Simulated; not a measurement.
# Tm4Ir8, r2SCAN: a self-consistent calculation at fixed positions

Program: an electronic-structure code (development build), plane waves with its own PAW datasets. The cell matches entry 1523513 of the Crystallography Open Database, at 1.017 times its volume per atom.

## Input

Lengths are in Å, energies in eV and positions fractional. Keys for the starting density, mixing and convergence are left out.

```yaml
crystal:
  lattice:
    - [3.75962033, 7.51924066, 3.75962033]
    - [3.75962033, 0.0, 3.75962033]
    - [-3.75962033, 0.0, 3.75962033]
  atoms:
    - { symbol: Tm, position: [0.0, 0.0, 0.0] }
    - { symbol: Tm, position: [0.5, 0.0, 0.5] }
    - { symbol: Tm, position: [0.25, 0.25, 0.0] }
    - { symbol: Tm, position: [0.75, 0.25, 0.5] }
    - { symbol: Ir, position: [0.125, 0.625, 0.5] }
    - { symbol: Ir, position: [0.625, 0.625, 0.0] }
    - { symbol: Ir, position: [0.375, 0.625, 0.75] }
    - { symbol: Ir, position: [0.875, 0.625, 0.25] }
    - { symbol: Ir, position: [0.375, 0.625, 0.25] }
    - { symbol: Ir, position: [0.875, 0.625, 0.75] }
    - { symbol: Ir, position: [0.125, 0.125, 0.5] }
    - { symbol: Ir, position: [0.625, 0.125, 0.0] }
kpoints:
  mp_grid: { grid: [3, 4, 4], shift: [0.0, 0.5, 0.0] }
magnetization:
  spin_polarized: true
scf:
  occupations: { method: fermi_dirac }
hamiltonian:
  pseudopotentials: { kind: paw }
  xc: r2scan
basis:
  ecutwfc: 500
```

## Result

- Free energy: -147291.3285 eV per cell, -12274.2774 eV per atom (its zero depends on the PAW datasets)
- Energy extrapolated to zero smearing: -147291.0893 eV per cell
- Valence electrons: 228
- k-points at the start of the run: 24 (the crystal's symmetry wasn't imposed)
- Spin: collinear

Electrons near each atom are the smooth valence density's integral over a sphere (radii in Å: Tm 1.40, Ir 1.40). The spheres may overlap, only waves up to 11 Å⁻¹ are summed, and the values aren't ionic charges. The spin moments are the program's own, from other spheres that don't overlap.

| Atom | Electrons | Spin moment, μB |
|---|---|---|
| Tm 1 | 20.85 | 1.71 |
| Tm 2 | 20.85 | 1.71 |
| Tm 3 | 20.85 | 1.71 |
| Tm 4 | 20.85 | 1.71 |
| Ir 5 | 16.26 | 0.01 |
| Ir 6 | 16.26 | 0.01 |
| Ir 7 | 16.26 | 0.01 |
| Ir 8 | 16.26 | 0.01 |
| Ir 9 | 16.26 | 0.01 |
| Ir 10 | 16.26 | 0.01 |
| Ir 11 | 16.26 | 0.01 |
| Ir 12 | 16.26 | 0.01 |

Long-wave Fourier components of the smooth valence density, as its integral over the cell times exp(-iG·r), in electrons:

| h k l | d, Å | Re | Im |
|---|---|---|---|
| 0 1 0 | 4.341 | 0.35 | -0.35 |
| 1 0 1 | 4.341 | 0.35 | -0.35 |
| 1 0 -1 | 4.341 | 0.35 | -0.35 |
| 2 1 0 | 4.341 | 0.35 | 0.35 |
| 0 0 2 | 2.659 | 57.7 | 0.00 |
| 1 -1 1 | 2.659 | 57.7 | 0.00 |
| 1 -1 -1 | 2.659 | 57.7 | 0.00 |
| 2 2 0 | 2.659 | 57.7 | 0.00 |
| 3 1 1 | 2.659 | 57.7 | 0.00 |
| 3 1 -1 | 2.659 | 57.7 | 0.00 |
| 0 1 2 | 2.267 | 45.8 | -45.8 |
| 0 1 -2 | 2.267 | 45.8 | -45.8 |
| 1 2 1 | 2.267 | 45.8 | 45.8 |
| 1 2 -1 | 2.267 | 45.8 | 45.8 |

This state isn't known to be the ground state. An open f shell has many self-consistent states, and a run often ends in a higher one.
